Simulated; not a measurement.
# Al4P4, PBE: a self-consistent calculation at fixed positions

Program: an electronic-structure code (development build), plane waves with its own PAW datasets. The cell is a slab in vacuum. It was generated, and needn't be a real material.

## Input

Lengths are in Å, energies in eV and positions fractional. Keys for the starting density, mixing and convergence are left out.

```yaml
crystal:
  lattice:
    - [3.843594, 0.0, 0.0]
    - [1.920743, 3.328618, 0.0]
    - [0.0, 0.0, 29.12118671]
  atoms:
    - { symbol: Al, position: [0.055791, 0.177991, 0.32070281] }
    - { symbol: Al, position: [0.461113, 0.445295, 0.43493847] }
    - { symbol: Al, position: [0.776201, 0.788449, 0.54381188] }
    - { symbol: Al, position: [0.182885, 0.088996, 0.64557638] }
    - { symbol: P, position: [0.487418, 0.415548, 0.35212177] }
    - { symbol: P, position: [0.855235, 0.74582, 0.4644559] }
    - { symbol: P, position: [0.090629, 0.132141, 0.56834751] }
    - { symbol: P, position: [0.335861, 0.53731, 0.67929719] }
kpoints:
  mp_grid: { grid: [5, 5, 1], shift: [0.0, 0.0, 0.0] }
magnetization:
  spin_polarized: false
scf:
  occupations: { method: fermi_dirac }
hamiltonian:
  pseudopotentials: { kind: paw }
  xc: pbe
basis:
  ecutwfc: 420
efield:
  axis: 3
  dipole_correction: true
```

## Result

- Free energy: -5173.2753 eV per cell, -646.6594 eV per atom (its zero depends on the PAW datasets)
- Energy extrapolated to zero smearing: -5173.1934 eV per cell
- Valence electrons: 32
- k-points at the start of the run: 13
- Spin: not polarised

Electrons near each atom are the smooth valence density's integral over a sphere (radii in Å: Al 1.40, P 1.39). The spheres may overlap, only waves up to 11 Å⁻¹ are summed, and the values aren't ionic charges.

| Atom | Electrons |
|---|---|
| Al 1 | 2.16 |
| Al 2 | 2.29 |
| Al 3 | 2.43 |
| Al 4 | 2.46 |
| P 5 | 4.72 |
| P 6 | 4.78 |
| P 7 | 4.86 |
| P 8 | 4.49 |

Long-wave Fourier components of the smooth valence density, as its integral over the cell times exp(-iG·r), in electrons:

| h k l | d, Å | Re | Im |
|---|---|---|---|
| 0 0 1 | 29.121 | -23.0 | 0.80 |
| 0 0 2 | 14.561 | 4.87 | -0.62 |
| 0 0 3 | 9.707 | 6.07 | -0.10 |
| 0 0 4 | 7.280 | -3.91 | 0.10 |
| 0 0 5 | 5.824 | -3.10 | 0.80 |
| 0 0 6 | 4.854 | 4.69 | -1.04 |
| 0 0 7 | 4.160 | 0.43 | -0.69 |
| 0 0 8 | 3.640 | -6.05 | 3.43 |
| 1 0 0 | 3.329 | 0.30 | -1.90 |
| 0 1 0 | 3.329 | -2.24 | -0.52 |
| 1 1 0 | 3.328 | 1.90 | 1.32 |
| 1 0 1 | 3.308 | 1.37 | 1.53 |
| 1 0 -1 | 3.308 | -3.85 | -0.94 |
| 0 1 1 | 3.307 | -0.01 | 0.55 |

This state isn't known to be the ground state.
